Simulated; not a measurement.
# Sb2O6La2, PBE: a self-consistent calculation at fixed positions

Program: an electronic-structure code (development build), plane waves with its own PAW datasets. The cell is a known structure type with other elements put in, then strained and with its atoms displaced. It was generated, and needn't be a real material.

## Input

Lengths are in Å, energies in eV and positions fractional. Keys for the starting density, mixing and convergence are left out.

```yaml
crystal:
  lattice:
    - [2.895817, 1.710509, 4.725089]
    - [-2.979591, 1.725902, 4.771441]
    - [-0.028556, -3.549811, 4.788793]
  atoms:
    - { symbol: Sb, position: [0.007101, 0.011254, 0.98362] }
    - { symbol: Sb, position: [0.500928, 0.502035, 0.500007] }
    - { symbol: O, position: [0.799734, 0.688724, 0.258256] }
    - { symbol: O, position: [0.248479, 0.81582, 0.696905] }
    - { symbol: O, position: [0.713209, 0.250521, 0.798157] }
    - { symbol: O, position: [0.180048, 0.318018, 0.751941] }
    - { symbol: O, position: [0.750211, 0.202389, 0.304266] }
    - { symbol: O, position: [0.301991, 0.748238, 0.200046] }
    - { symbol: La, position: [0.24269, 0.245305, 0.261138] }
    - { symbol: La, position: [0.765529, 0.747717, 0.743324] }
kpoints:
  mp_grid: { grid: [4, 4, 4], shift: [0.0, 0.5, 0.0] }
magnetization:
  spin_polarized: false
scf:
  occupations: { method: fermi_dirac }
  lower_state_search: "off"
hamiltonian:
  pseudopotentials: { kind: paw }
  xc: pbe
basis:
  ecutwfc: 420
```

## Result

- Free energy: -28877.2142 eV per cell, -2887.7214 eV per atom (its zero depends on the PAW datasets)
- Energy extrapolated to zero smearing: -28877.1335 eV per cell
- Valence electrons: 88
- k-points at the start of the run: 32
- Spin: not polarised

Electrons near each atom are the smooth valence density's integral over a sphere (radii in Å: Sb 1.40, O 0.95, La 1.40). The spheres may overlap, only waves up to 11 Å⁻¹ are summed, and the values aren't ionic charges.

| Atom | Electrons |
|---|---|
| Sb 1 | 13.58 |
| Sb 2 | 13.51 |
| O 3 | 5.67 |
| O 4 | 5.70 |
| O 5 | 5.71 |
| O 6 | 5.71 |
| O 7 | 5.67 |
| O 8 | 5.67 |
| La 9 | 8.10 |
| La 10 | 8.11 |

Long-wave Fourier components of the smooth valence density, as its integral over the cell times exp(-iG·r), in electrons:

| h k l | d, Å | Re | Im |
|---|---|---|---|
| 0 0 1 | 4.968 | -1.40 | 1.22 |
| 0 1 0 | 4.848 | -0.51 | -0.77 |
| 1 0 0 | 4.787 | 2.06 | -0.06 |
| 1 1 1 | 4.761 | 0.11 | 0.04 |
| 1 1 0 | 4.208 | 19.1 | -2.80 |
| 0 1 1 | 4.204 | 18.8 | 0.31 |
| 1 0 1 | 4.161 | 18.7 | 1.78 |
| 0 1 -1 | 3.021 | 15.8 | -1.73 |
| 1 0 -1 | 3.007 | 16.1 | -2.66 |
| 1 1 2 | 2.977 | 17.5 | 0.92 |
| 1 2 1 | 2.942 | 17.6 | -0.21 |
| 1 -1 0 | 2.937 | 14.5 | 0.38 |
| 2 1 1 | 2.900 | 16.7 | -1.35 |
| 1 1 -1 | 2.583 | 0.35 | -1.47 |

This state isn't known to be the ground state.
